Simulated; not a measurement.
# SGaMn2, PBEsol: a self-consistent calculation at fixed positions

Program: an electronic-structure code (development build), plane waves with its own PAW datasets. The cell is a known structure type with other elements put in, then strained and with its atoms displaced. It was generated, and needn't be a real material.

## Input

Lengths are in Å, energies in eV and positions fractional. Keys for the starting density, mixing and convergence are left out.

```yaml
crystal:
  lattice:
    - [-0.008468, 3.217004, 3.171499]
    - [3.294018, -0.006749, 3.169779]
    - [3.280016, 3.201283, 0.007253]
  atoms:
    - { symbol: S, position: [0.514234, 0.499441, 0.491222] }
    - { symbol: Ga, position: [0.994952, 0.000552, 0.009813] }
    - { symbol: Mn, position: [0.215758, 0.250676, 0.28456] }
    - { symbol: Mn, position: [0.772328, 0.728889, 0.746422] }
kpoints:
  mp_grid: { grid: [5, 5, 5], shift: [0.0, 0.0, 0.0] }
magnetization:
  spin_polarized: false
scf:
  occupations: { method: fermi_dirac, width: 0.0136 }
  lower_state_search: "off"
hamiltonian:
  pseudopotentials: { kind: paw }
  xc: pbesol
basis:
  ecutwfc: 420
```

## Result

- Free energy: -12362.2127 eV per cell, -3090.5532 eV per atom (its zero depends on the PAW datasets)
- Energy extrapolated to zero smearing: -12362.2091 eV per cell
- Valence electrons: 49
- k-points at the start of the run: 63
- Spin: not polarised

Electrons near each atom are the smooth valence density's integral over a sphere (radii in Å: S 1.32, Ga 1.40, Mn 1.40). The spheres may overlap, only waves up to 11 Å⁻¹ are summed, and the values aren't ionic charges.

| Atom | Electrons |
|---|---|
| S 1 | 5.08 |
| Ga 2 | 11.93 |
| Mn 3 | 14.11 |
| Mn 4 | 14.10 |

Long-wave Fourier components of the smooth valence density, as its integral over the cell times exp(-iG·r), in electrons:

| h k l | d, Å | Re | Im |
|---|---|---|---|
| 1 0 0 | 3.731 | 10.8 | 0.78 |
| 0 1 0 | 3.728 | 5.04 | -0.15 |
| 1 1 1 | 3.718 | 6.89 | -0.23 |
| 0 0 1 | 3.707 | 3.84 | -0.53 |
| 0 1 1 | 3.291 | -9.07 | 0.27 |
| 1 0 1 | 3.212 | -9.28 | 0.91 |
| 1 1 0 | 3.167 | -9.07 | -2.16 |
| 1 -1 0 | 2.307 | 25.6 | -0.29 |
| 1 1 2 | 2.291 | 25.7 | -2.26 |
| 1 2 1 | 2.284 | 25.8 | 0.84 |
| 1 0 -1 | 2.280 | 24.9 | 2.71 |
| 2 1 1 | 2.259 | 25.4 | 0.54 |
| 0 1 -1 | 2.252 | 25.2 | 3.07 |
| 0 2 1 | 1.977 | 9.86 | -0.41 |

This state isn't known to be the ground state.
